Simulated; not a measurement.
# Zn2PdGaSe2Y2, PBE: a self-consistent calculation at fixed positions

Program: an electronic-structure code (development build), plane waves with its own PAW datasets. The cell is a stack of two films. It was generated, and needn't be a real material.

## Input

Lengths are in Å, energies in eV and positions fractional. Keys for the starting density, mixing and convergence are left out.

```yaml
crystal:
  lattice:
    - [4.194233, -0.112657, -0.062847]
    - [1.999553, 3.570453, -0.08637]
    - [-0.162159, -0.163708, 10.62302]
  atoms:
    - { symbol: Zn, position: [0.574806, 0.893354, 0.036837] }
    - { symbol: Zn, position: [0.205774, 0.546998, 0.223882] }
    - { symbol: Pd, position: [0.506957, 0.920145, 0.318603] }
    - { symbol: Ga, position: [0.874812, 0.19573, 0.131832] }
    - { symbol: Se, position: [0.812096, 0.142509, 0.44704] }
    - { symbol: Se, position: [0.063585, 0.522716, 0.740612] }
    - { symbol: "Y", position: [0.480211, 0.778962, 0.583422] }
    - { symbol: "Y", position: [0.809617, 0.140566, 0.880427] }
kpoints:
  mp_grid: { grid: [5, 5, 2], shift: [0.0, 0.0, 0.0] }
magnetization:
  spin_polarized: false
scf:
  occupations: { method: fermi_dirac }
  lower_state_search: "off"
hamiltonian:
  pseudopotentials: { kind: paw }
  xc: pbe
basis:
  ecutwfc: 420
```

## Result

- Free energy: -36034.2062 eV per cell, -4504.2758 eV per atom (its zero depends on the PAW datasets)
- Energy extrapolated to zero smearing: -36034.1570 eV per cell
- Valence electrons: 109
- k-points at the start of the run: 26
- Spin: not polarised

Electrons near each atom are the smooth valence density's integral over a sphere (radii in Å: Zn 1.40, Pd 1.40, Ga 1.40, Se 1.40, Y 1.40). The spheres may overlap, only waves up to 11 Å⁻¹ are summed, and the values aren't ionic charges.

| Atom | Electrons |
|---|---|
| Zn 1 | 11.49 |
| Zn 2 | 11.38 |
| Pd 3 | 17.49 |
| Ga 4 | 12.22 |
| Se 5 | 15.30 |
| Se 6 | 15.26 |
| Y 7 | 8.95 |
| Y 8 | 9.09 |

Long-wave Fourier components of the smooth valence density, as its integral over the cell times exp(-iG·r), in electrons:

| h k l | d, Å | Re | Im |
|---|---|---|---|
| 0 0 1 | 10.615 | -2.43 | -16.7 |
| 0 0 2 | 5.308 | -9.65 | 0.51 |
| 1 0 0 | 3.714 | -0.12 | 14.9 |
| 0 1 0 | 3.622 | 14.1 | -0.99 |
| 1 1 0 | 3.543 | -4.90 | 2.59 |
| 0 0 3 | 3.538 | -0.78 | -11.0 |
| 1 0 -1 | 3.519 | 2.05 | -12.4 |
| 1 0 1 | 3.493 | 7.16 | 15.8 |
| 0 1 -1 | 3.461 | 0.38 | 13.8 |
| 1 1 -1 | 3.404 | -0.49 | 6.50 |
| 0 1 1 | 3.395 | -3.14 | -19.3 |
| 1 1 1 | 3.319 | -6.44 | -1.99 |
| 1 0 -2 | 3.060 | -4.09 | 27.6 |
| 0 1 -2 | 3.037 | 19.3 | -19.1 |

This state isn't known to be the ground state.
